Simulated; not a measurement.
# Ni2Ti2O6, a composed functional: a self-consistent calculation at fixed positions

Program: an electronic-structure code (development build), plane waves with its own PAW datasets. The cell is a slab in vacuum. It was generated, and needn't be a real material.

## Input

Lengths are in Å, energies in eV and positions fractional. Keys for the starting density, mixing and convergence are left out.

```yaml
crystal:
  lattice:
    - [5.455035, 0.0, 0.0]
    - [-0.033042, 5.048561, 0.0]
    - [0.0, 0.0, 20.21524544]
  atoms:
    - { symbol: Ni, position: [0.688518, 0.857137, 0.56397681] }
    - { symbol: Ni, position: [0.723465, 0.404723, 0.50060988] }
    - { symbol: Ti, position: [0.222201, 0.841002, 0.49968946] }
    - { symbol: Ti, position: [0.173407, 0.366062, 0.56823536] }
    - { symbol: O, position: [0.587077, 0.695494, 0.47329889] }
    - { symbol: O, position: [0.415219, 0.158853, 0.53547514] }
    - { symbol: O, position: [0.291667, 0.718413, 0.57952526] }
    - { symbol: O, position: [0.208568, 0.053204, 0.42047474] }
    - { symbol: O, position: [0.958442, 0.064524, 0.5366228] }
    - { symbol: O, position: [0.023511, 0.499111, 0.49078696] }
kpoints:
  mp_grid: { grid: [4, 4, 1], shift: [0.5, 0.0, 0.0] }
magnetization:
  spin_polarized: false
scf:
  occupations: { method: gaussian, width: 0.0867 }
  lower_state_search: "off"
hamiltonian:
  pseudopotentials: { kind: paw }
  xc:
    exchange: { pbe: { weight: 1.0, kappa: 1.13, mu: 0.2575 } }
    correlation: pbe
efield:
  axis: 3
  dipole_correction: true
basis:
  ecutwfc: 420
```

## Result

- Free energy: -20171.9053 eV per cell, -2017.1905 eV per atom (its zero depends on the PAW datasets)
- Energy extrapolated to zero smearing: -20171.8720 eV per cell
- Valence electrons: 96
- k-points at the start of the run: 8
- Spin: not polarised

Electrons near each atom are the smooth valence density's integral over a sphere (radii in Å: Ni 1.38, Ti 1.40, O 0.95). The spheres may overlap, only waves up to 11 Å⁻¹ are summed, and the values aren't ionic charges.

| Atom | Electrons |
|---|---|
| Ni 1 | 17.50 |
| Ni 2 | 18.39 |
| Ti 3 | 12.03 |
| Ti 4 | 11.89 |
| O 5 | 5.59 |
| O 6 | 5.72 |
| O 7 | 5.78 |
| O 8 | 5.39 |
| O 9 | 5.71 |
| O 10 | 5.77 |

Long-wave Fourier components of the smooth valence density, as the integral over the cell of the density times exp(-iG·r), in electrons:

| h k l | d, Å | Re | Im |
|---|---|---|---|
| 0 0 1 | 20.215 | -90.7 | 13.1 |
| 0 0 2 | 10.108 | 76.4 | -23.5 |
| 0 0 3 | 6.738 | -56.4 | 29.3 |
| 1 0 0 | 5.455 | -1.25 | 2.48 |
| 1 0 1 | 5.266 | -0.54 | -4.76 |
| 1 0 -1 | 5.266 | 2.81 | -2.12 |
| 0 0 4 | 5.054 | 35.2 | -29.9 |
| 0 1 0 | 5.049 | 0.49 | 6.56 |
| 0 1 1 | 4.898 | -2.69 | -5.16 |
| 0 1 -1 | 4.898 | 3.53 | -6.36 |
| 1 0 2 | 4.800 | 2.28 | 8.20 |
| 1 0 -2 | 4.800 | -3.87 | 3.69 |
| 0 1 2 | 4.516 | 2.14 | 1.85 |
| 0 1 -2 | 4.516 | -8.06 | 5.28 |

This state isn't known to be the ground state. Spin polarisation was switched off, and a magnetic state may lie much lower.
